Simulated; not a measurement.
# Cs3AlF6, a composed functional: a self-consistent calculation at fixed positions

Program: an electronic-structure code (development build), plane waves with its own PAW datasets. The cell is a slab in vacuum. It was generated, and needn't be a real material.

## Input

Lengths are in Å, energies in eV and positions fractional. Keys for the starting density, mixing and convergence are left out.

```yaml
crystal:
  lattice:
    - [6.731099, 0.0, 0.0]
    - [3.550001, 5.675806, 0.0]
    - [0.0, 0.0, 21.14981962]
  atoms:
    - { symbol: Cs, position: [0.371043, 0.358754, 0.47089641] }
    - { symbol: Cs, position: [0.064254, 0.998981, 0.59810532] }
    - { symbol: Cs, position: [0.039679, 0.044284, 0.40189468] }
    - { symbol: Al, position: [0.724761, 0.671439, 0.53123564] }
    - { symbol: F, position: [0.584253, 0.59006, 0.57434286] }
    - { symbol: F, position: [0.991363, 0.531747, 0.57698673] }
    - { symbol: F, position: [0.830233, 0.817982, 0.48163722] }
    - { symbol: F, position: [0.462631, 0.823335, 0.48548799] }
    - { symbol: F, position: [0.851664, 0.435162, 0.48438718] }
    - { symbol: F, position: [0.587126, 0.941345, 0.57916561] }
kpoints:
  mp_grid: { grid: [3, 3, 1], shift: [0.0, 0.5, 0.0] }
magnetization:
  spin_polarized: false
scf:
  occupations: { method: fermi_dirac, width: 0.0123 }
  lower_state_search: "off"
hamiltonian:
  pseudopotentials: { kind: paw }
  xc: { exchange: r2scan, correlation: pbe }
efield:
  axis: 3
  dipole_correction: true
basis:
  ecutwfc: 500
```

## Result

- Free energy: -22468.6636 eV per cell, -2246.8664 eV per atom (its zero depends on the PAW datasets)
- Energy extrapolated to zero smearing: -22468.6636 eV per cell
- Valence electrons: 72
- k-points at the start of the run: 5
- Spin: not polarised

Electrons near each atom are the smooth valence density's integral over a sphere (radii in Å: Cs 1.40, Al 1.40, F 0.96). The spheres may overlap, only waves up to 11 Å⁻¹ are summed, and the values aren't ionic charges.

| Atom | Electrons |
|---|---|
| Cs 1 | 6.67 |
| Cs 2 | 6.68 |
| Cs 3 | 6.68 |
| Al 4 | 6.11 |
| F 5 | 6.88 |
| F 6 | 6.79 |
| F 7 | 6.79 |
| F 8 | 6.80 |
| F 9 | 6.85 |
| F 10 | 6.79 |

Long-wave Fourier components of the smooth valence density, as its integral over the cell times exp(-iG·r), in electrons:

| h k l | d, Å | Re | Im |
|---|---|---|---|
| 0 0 1 | 21.150 | -65.3 | 6.88 |
| 0 0 2 | 10.575 | 47.8 | -11.4 |
| 0 0 3 | 7.050 | -26.2 | 11.8 |
| 1 1 0 | 5.872 | -8.29 | -12.0 |
| 1 0 0 | 5.707 | 3.06 | 10.2 |
| 0 1 0 | 5.676 | 1.17 | 11.9 |
| 1 1 1 | 5.658 | 11.0 | 6.42 |
| 1 1 -1 | 5.658 | 7.15 | 14.6 |
| 1 0 1 | 5.510 | -4.34 | -12.0 |
| 1 0 -1 | 5.510 | 1.48 | -8.14 |
| 0 1 1 | 5.482 | -4.05 | -13.3 |
| 0 1 -1 | 5.482 | 4.97 | -9.38 |
| 0 0 4 | 5.287 | 7.28 | -7.75 |
| 1 1 2 | 5.133 | -14.1 | -0.04 |

This state isn't known to be the ground state.
